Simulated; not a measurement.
# Rh3B2Sm, r2SCAN +U with spin-orbit coupling: a self-consistent calculation at fixed positions

Program: an electronic-structure code (development build), plane waves with its own PAW datasets. The cell is a known structure type with other elements put in, at an estimated volume. It was generated, and needn't be a real material.

## Input

Lengths are in Å, energies in eV and positions fractional. Keys for the starting density, mixing and convergence are left out.

```yaml
crystal:
  lattice:
    - [5.526529, 0.0, 0.0]
    - [2.763264, -4.788623, 0.0]
    - [0.050146, 0.0, -3.19959]
  atoms:
    - { symbol: Rh, position: [0.5, 0.5, 0.5] }
    - { symbol: Rh, position: [0.0, 0.5, 0.5] }
    - { symbol: B, position: [0.336, 0.328, 0.0] }
    - { symbol: B, position: [0.664, 0.672, 0.0] }
    - { symbol: Sm, position: [0.0, 0.0, 0.0] }
    - { symbol: Rh, position: [0.5, 0.0, 0.5] }
kpoints:
  mp_grid: { grid: [4, 4, 6], shift: [0.0, 0.5, 0.0] }
magnetization:
  noncollinear: true
  spin_orbit: true
scf:
  occupations: { method: fermi_dirac }
hamiltonian:
  pseudopotentials: { kind: paw_fr }
  xc: r2scan
  hubbard:
    projectors: all-electron-ortho-atomic
    sites: [{ species: Sm, l: f, u_eff: 2.83 }]
basis:
  ecutwfc: 500
```

## Result

- Free energy: -27777.6288 eV per cell, -4629.6048 eV per atom (its zero depends on the PAW datasets)
- Energy extrapolated to zero smearing: -27777.5450 eV per cell
- Valence electrons: 73
- k-points at the start of the run: 32
- Spin: spinor wavefunctions, with every site's spin moment under 0.01 μB

Electrons near each atom are the smooth valence density's integral over a sphere (radii in Å: Rh 1.40, B 1.15, Sm 1.40). The spheres may overlap, only waves up to 11 Å⁻¹ are summed, and the values aren't ionic charges.

| Atom | Electrons |
|---|---|
| Rh 1 | 16.49 |
| Rh 2 | 16.49 |
| B 3 | 2.82 |
| B 4 | 2.82 |
| Sm 5 | 13.75 |
| Rh 6 | 16.53 |

Eigenvalues of the Hubbard occupation matrices (spin and orbital together):

- Sm 5 4f: 0.01 0.01 0.01 0.01 0.01 0.01 0.01 0.01 0.82 0.82 0.97 0.97 0.98 0.98

Long-wave Fourier components of the smooth valence density, as its integral over the cell times exp(-iG·r), in electrons:

| h k l | d, Å | Re | Im |
|---|---|---|---|
| 0 1 0 | 4.789 | -3.96 | 0.00 |
| 1 0 0 | 4.786 | -4.14 | 0.00 |
| 1 1 0 | 4.786 | -4.14 | 0.00 |
| 0 0 1 | 3.200 | -21.6 | 0.00 |
| 1 2 0 | 2.764 | 0.15 | 0.00 |
| 1 -1 0 | 2.764 | 0.15 | 0.00 |
| 2 1 0 | 2.763 | 0.15 | 0.00 |
| 1 0 1 | 2.677 | 16.3 | 0.00 |
| 1 1 1 | 2.677 | 16.3 | 0.00 |
| 0 1 1 | 2.660 | 16.2 | 0.00 |
| 0 1 -1 | 2.660 | 16.2 | 0.00 |
| 1 0 -1 | 2.643 | 16.1 | 0.00 |
| 1 1 -1 | 2.643 | 16.1 | 0.00 |
| 0 2 0 | 2.394 | 31.3 | 0.00 |

A later search on this cell and these settings reached a state 836 meV per atom lower, so the state above isn't the ground state. An open f shell has many self-consistent states, and a run often ends in a higher one.
